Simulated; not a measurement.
# Ce2Zn10, r2SCAN: a self-consistent calculation at fixed positions

Program: an electronic-structure code (development build), plane waves with its own PAW datasets. The cell matches entry 1524410 of the Crystallography Open Database, at 1.001 times its volume per atom.

## Input

Lengths are in Å, energies in eV and positions fractional. Keys for the starting density, mixing and convergence are left out.

```yaml
crystal:
  lattice:
    - [5.43111402, 0.0, 0.0]
    - [-5.43111402, 9.40696953, 0.0]
    - [0.0, 0.0, 4.28087808]
  atoms:
    - { symbol: Ce, position: [0.0, 0.0, 0.0] }
    - { symbol: Ce, position: [0.0, 0.5, 0.0] }
    - { symbol: Zn, position: [0.3333, 0.33335, 0.0] }
    - { symbol: Zn, position: [0.3333, 0.83335, 0.0] }
    - { symbol: Zn, position: [0.6666, 0.16665, 0.0] }
    - { symbol: Zn, position: [0.6666, 0.66665, 0.0] }
    - { symbol: Zn, position: [0.5, 0.0, 0.5] }
    - { symbol: Zn, position: [0.5, 0.5, 0.5] }
    - { symbol: Zn, position: [0.5, 0.25, 0.5] }
    - { symbol: Zn, position: [0.5, 0.75, 0.5] }
    - { symbol: Zn, position: [0.0, 0.25, 0.5] }
    - { symbol: Zn, position: [0.0, 0.75, 0.5] }
kpoints:
  mp_grid: { grid: [4, 2, 4], shift: [0.0, 0.0, 0.0] }
magnetization:
  spin_polarized: true
scf:
  occupations: { method: methfessel_paxton, width: 0.0172 }
hamiltonian:
  pseudopotentials: { kind: paw }
  xc: r2scan
basis:
  ecutwfc: 500
```

## Result

- Free energy: -46439.7669 eV per cell, -3869.9806 eV per atom (its zero depends on the PAW datasets)
- Energy extrapolated to zero smearing: -46439.7670 eV per cell
- Valence electrons: 144
- k-points at the start of the run: 20 (the crystal's symmetry wasn't imposed)
- Spin: collinear
- Total spin moment of the cell: about 2.7 μB

Electrons near each atom are the smooth valence density's integral over a sphere (radii in Å: Ce 1.40, Zn 1.40). The spheres may overlap, only waves up to 11 Å⁻¹ are summed, and the values aren't ionic charges. The spin moments are the program's own, from other spheres that don't overlap.

| Atom | Electrons | Spin moment, μB |
|---|---|---|
| Ce 1 | 9.23 | 1.03 |
| Ce 2 | 9.23 | 1.03 |
| Zn 3 | 11.37 | 0.01 |
| Zn 4 | 11.37 | 0.01 |
| Zn 5 | 11.37 | 0.01 |
| Zn 6 | 11.37 | 0.01 |
| Zn 7 | 11.37 | 0.02 |
| Zn 8 | 11.37 | 0.02 |
| Zn 9 | 11.36 | 0.02 |
| Zn 10 | 11.36 | 0.02 |
| Zn 11 | 11.36 | 0.02 |
| Zn 12 | 11.36 | 0.02 |

Long-wave Fourier components of the smooth valence density, as its integral over the cell times exp(-iG·r), in electrons:

| h k l | d, Å | Re | Im |
|---|---|---|---|
| 0 2 0 | 4.704 | -25.2 | 0.00 |
| 1 0 0 | 4.704 | -25.2 | -0.01 |
| 1 -2 0 | 4.704 | -25.2 | -0.01 |
| 0 0 1 | 4.281 | -5.62 | 0.00 |
| 0 2 1 | 3.166 | 9.86 | 0.00 |
| 0 2 -1 | 3.166 | 9.85 | 0.00 |
| 1 0 1 | 3.166 | 9.83 | -0.01 |
| 1 0 -1 | 3.166 | 9.83 | -0.01 |
| 1 -2 1 | 3.166 | 9.83 | -0.01 |
| 1 -2 -1 | 3.166 | 9.83 | -0.01 |
| 1 2 0 | 2.716 | 23.3 | 0.01 |
| 1 -4 0 | 2.716 | 23.3 | 0.01 |
| 2 -2 0 | 2.716 | 23.3 | 0.02 |
| 0 4 0 | 2.352 | 34.2 | 0.00 |

This state isn't known to be the ground state. An open f shell has many self-consistent states, and a run often ends in a higher one.
